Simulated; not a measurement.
# Co5Er, LDA with spin-orbit coupling: a self-consistent calculation at fixed positions

Program: an electronic-structure code (development build), plane waves with its own PAW datasets. The cell is a known structure type with other elements put in, at an estimated volume. It was generated, and needn't be a real material.

## Input

Lengths are in Å, energies in eV and positions fractional. Keys for the starting density, mixing and convergence are left out.

```yaml
crystal:
  lattice:
    - [2.501228, 4.332251, 0.0]
    - [-2.501228, 4.332251, 0.0]
    - [0.0, 0.0, 3.888938]
  atoms:
    - { symbol: Co, position: [0.3333, 0.3334, 0.0], spin: 3, spin_axis: [-0.19931, 0.97441, -0.10396] }
    - { symbol: Co, position: [0.6666, 0.6667, 0.0], spin: 3, spin_axis: [-0.19931, 0.97441, -0.10396] }
    - { symbol: Er, position: [0.0, 0.0, 0.0], spin: 3, spin_axis: [-0.19931, 0.97441, -0.10396] }
    - { symbol: Co, position: [0.5, 0.5, 0.5], spin: 3, spin_axis: [-0.19931, 0.97441, -0.10396] }
    - { symbol: Co, position: [0.5, 0.0, 0.5], spin: 3, spin_axis: [-0.19931, 0.97441, -0.10396] }
    - { symbol: Co, position: [0.0, 0.5, 0.5], spin: 3, spin_axis: [-0.19931, 0.97441, -0.10396] }
kpoints:
  mp_grid: { grid: [4, 4, 5], shift: [0.0, 0.0, 0.5] }
magnetization:
  noncollinear: true
  spin_orbit: true
scf:
  occupations: { method: methfessel_paxton, width: 0.1014 }
hamiltonian:
  pseudopotentials: { kind: paw_fr }
  xc: lda
basis:
  ecutwfc: 420
```

## Result

- Free energy: -37191.2605 eV per cell, -6198.5434 eV per atom (its zero depends on the PAW datasets)
- Energy extrapolated to zero smearing: -37191.2602 eV per cell
- Valence electrons: 107
- k-points at the start of the run: 80
- Spin: spinor wavefunctions
- Total spin moment of the cell: about (0.0, 10.0, -0.1) μB

Electrons near each atom are the smooth valence density's integral over a sphere (radii in Å: Co 1.39, Er 1.40). The spheres may overlap, only waves up to 11 Å⁻¹ are summed, and the values aren't ionic charges. The spin moments are the program's own, under a smooth weight round each atom that overlaps its neighbours', so an atom can show some of a neighbour's spin and they needn't add up to the total.

| Atom | Electrons | Spin moment (x, y, z), μB |
|---|---|---|
| Co 1 | 16.84 | -0.01, 1.57, -0.01 |
| Co 2 | 16.84 | -0.01, 1.57, -0.01 |
| Er 3 | 20.04 | 0.00, 2.29, -0.01 |
| Co 4 | 16.89 | -0.01, 1.54, -0.01 |
| Co 5 | 16.89 | -0.01, 1.54, -0.01 |
| Co 6 | 16.89 | -0.01, 1.54, -0.01 |

Long-wave Fourier components of the smooth valence density, as its integral over the cell times exp(-iG·r), in electrons:

| h k l | d, Å | Re | Im |
|---|---|---|---|
| 0 1 0 | 4.332 | -11.6 | 0.00 |
| 1 0 0 | 4.332 | -11.6 | 0.00 |
| 1 1 0 | 4.332 | -11.6 | 0.00 |
| 0 0 1 | 3.889 | 2.68 | 0.00 |
| 0 1 1 | 2.894 | 14.1 | 0.00 |
| 0 1 -1 | 2.894 | 14.1 | 0.00 |
| 1 0 1 | 2.894 | 14.1 | 0.00 |
| 1 0 -1 | 2.894 | 14.1 | 0.00 |
| 1 1 1 | 2.894 | 14.1 | 0.00 |
| 1 1 -1 | 2.894 | 14.1 | 0.00 |
| 1 -1 0 | 2.501 | 23.9 | 0.01 |
| 1 2 0 | 2.501 | 23.9 | -0.01 |
| 2 1 0 | 2.501 | 23.9 | 0.01 |
| 0 2 0 | 2.166 | 31.4 | 0.01 |

This state isn't known to be the ground state. An open f shell has many self-consistent states, and a run often ends in a higher one.
